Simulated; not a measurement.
# TbO2, a composed functional: a self-consistent calculation at fixed positions

Program: an electronic-structure code (development build), plane waves with its own PAW datasets. The cell matches entry 4124781 of the Crystallography Open Database, at 0.993 times its volume per atom.

## Input

Lengths are in Å, energies in eV and positions fractional. Keys for the starting density, mixing and convergence are left out.

```yaml
crystal:
  lattice:
    - [0.0, 2.60061, 2.60061]
    - [2.60061, 0.0, 2.60061]
    - [2.60061, 2.60061, 0.0]
  atoms:
    - { symbol: Tb, position: [0.0, 0.0, 0.0], spin: 6.0 }
    - { symbol: O, position: [0.25, 0.25, 0.25] }
    - { symbol: O, position: [0.75, 0.75, 0.75] }
kpoints:
  mp_grid: { grid: [6, 6, 6], shift: [0, 0, 0] }
magnetization:
  spin_polarized: true
scf:
  occupations: { method: fermi_dirac }
hamiltonian:
  pseudopotentials: { kind: paw }
  xc:
    exchange: pbe
    correlation: pbe
    exx: { coeff: 0.15, omega: 0.196 }
basis:
  ecutwfc: 420
```

## Result

- Free energy: -11083.1755 eV per cell, -3694.3918 eV per atom (its zero depends on the PAW datasets)
- Energy extrapolated to zero smearing: -11083.1754 eV per cell
- Valence electrons: 31
- k-points at the start of the run: 16
- Spin: collinear
- Total spin moment of the cell: about 7.0 μB

Electrons near each atom are the smooth valence density's integral over a sphere (radii in Å: Tb 1.40, O 0.95). The spheres may overlap, only waves up to 11 Å⁻¹ are summed, and the values aren't ionic charges. The spin moments are the program's own, from other spheres that don't overlap.

| Atom | Electrons | Spin moment, μB |
|---|---|---|
| Tb 1 | 16.86 | 6.48 |
| O 2 | 5.77 | 0.23 |
| O 3 | 5.77 | 0.23 |

Long-wave Fourier components of the smooth valence density, as its integral over the cell times exp(-iG·r), in electrons:

| h k l | d, Å | Re | Im |
|---|---|---|---|
| 0 0 1 | 3.003 | 11.4 | 0.00 |
| 0 1 0 | 3.003 | 11.4 | 0.00 |
| 1 0 0 | 3.003 | 11.4 | 0.00 |
| 1 1 1 | 3.003 | 11.4 | 0.00 |
| 0 1 1 | 2.601 | 1.79 | 0.00 |
| 1 0 1 | 2.601 | 1.79 | 0.00 |
| 1 1 0 | 2.601 | 1.79 | 0.00 |
| 0 1 -1 | 1.839 | 11.9 | 0.00 |
| 1 0 -1 | 1.839 | 11.9 | 0.00 |
| 1 1 2 | 1.839 | 11.9 | 0.00 |
| 1 2 1 | 1.839 | 11.9 | 0.00 |
| 1 -1 0 | 1.839 | 11.9 | 0.00 |
| 2 1 1 | 1.839 | 11.9 | 0.00 |
| 0 1 2 | 1.568 | 4.90 | 0.00 |

This state isn't known to be the ground state. An open f shell has many self-consistent states, and a run often ends in a higher one.
